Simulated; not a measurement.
# PtLu, a composed functional: a self-consistent calculation at fixed positions

Program: an electronic-structure code (development build), plane waves with its own PAW datasets. The cell is a known structure type with other elements put in, then strained and with its atoms displaced. It was generated, and needn't be a real material.

## Input

Lengths are in Å, energies in eV and positions fractional. Keys for the starting density, mixing and convergence are left out.

```yaml
crystal:
  lattice:
    - [3.30488, 0.0168, -0.007242]
    - [0.0168, 3.416669, 0.028596]
    - [-0.007242, 0.028596, 3.372569]
  atoms:
    - { symbol: Pt, position: [0.484984, 0.498519, 0.526412] }
    - { symbol: Lu, position: [0.998384, 0.026494, 0.010176] }
kpoints:
  mp_grid: { grid: [3, 3, 3], shift: [0, 0, 0] }
magnetization:
  spin_polarized: false
scf:
  occupations: { method: fermi_dirac }
hamiltonian:
  pseudopotentials: { kind: paw }
  xc:
    exchange: hjs_pbesol
    correlation: pbesol
    exx: { coeff: 0.231, omega: 0.284 }
basis:
  ecutwfc: 420
```

## Result

The hybrid ran on the mesh above. Its free energy and density were then corrected to a 5×5×5 mesh, by adding the change that a PBEsol run showed between the two meshes.

- Free energy: -27061.4705 eV per cell, -13530.7353 eV per atom (its zero depends on the PAW datasets)
- Valence electrons: 43
- k-points at the start of the run: 14
- Spin: not polarised

Electrons near each atom are the smooth valence density's integral over a sphere (radii in Å: Pt 1.40, Lu 1.40). The spheres may overlap, only waves up to 11 Å⁻¹ are summed, and the values aren't ionic charges.

| Atom | Electrons |
|---|---|
| Pt 1 | 17.13 |
| Lu 2 | 23.01 |

Long-wave Fourier components of the smooth valence density, as its integral over the cell times exp(-iG·r), in electrons:

| h k l | d, Å | Re | Im |
|---|---|---|---|
| 0 1 0 | 3.416 | 6.00 | -3.19 |
| 0 0 1 | 3.372 | 6.38 | 0.83 |
| 1 0 0 | 3.305 | 6.27 | -0.95 |
| 0 1 1 | 2.420 | 22.9 | -4.72 |
| 1 1 0 | 2.387 | 22.9 | -1.41 |
| 0 1 -1 | 2.380 | 22.8 | -0.04 |
| 1 0 -1 | 2.366 | 22.5 | 3.22 |
| 1 -1 0 | 2.363 | 22.6 | 3.26 |
| 1 0 1 | 2.355 | 22.7 | -1.37 |
| 1 1 1 | 1.956 | 6.00 | -2.31 |
| 1 -1 -1 | 1.949 | 6.11 | 1.43 |
| 1 1 -1 | 1.941 | 6.44 | -2.70 |
| 1 -1 1 | 1.922 | 6.19 | 1.82 |
| 0 2 0 | 1.708 | 14.4 | -3.30 |

This state isn't known to be the ground state.
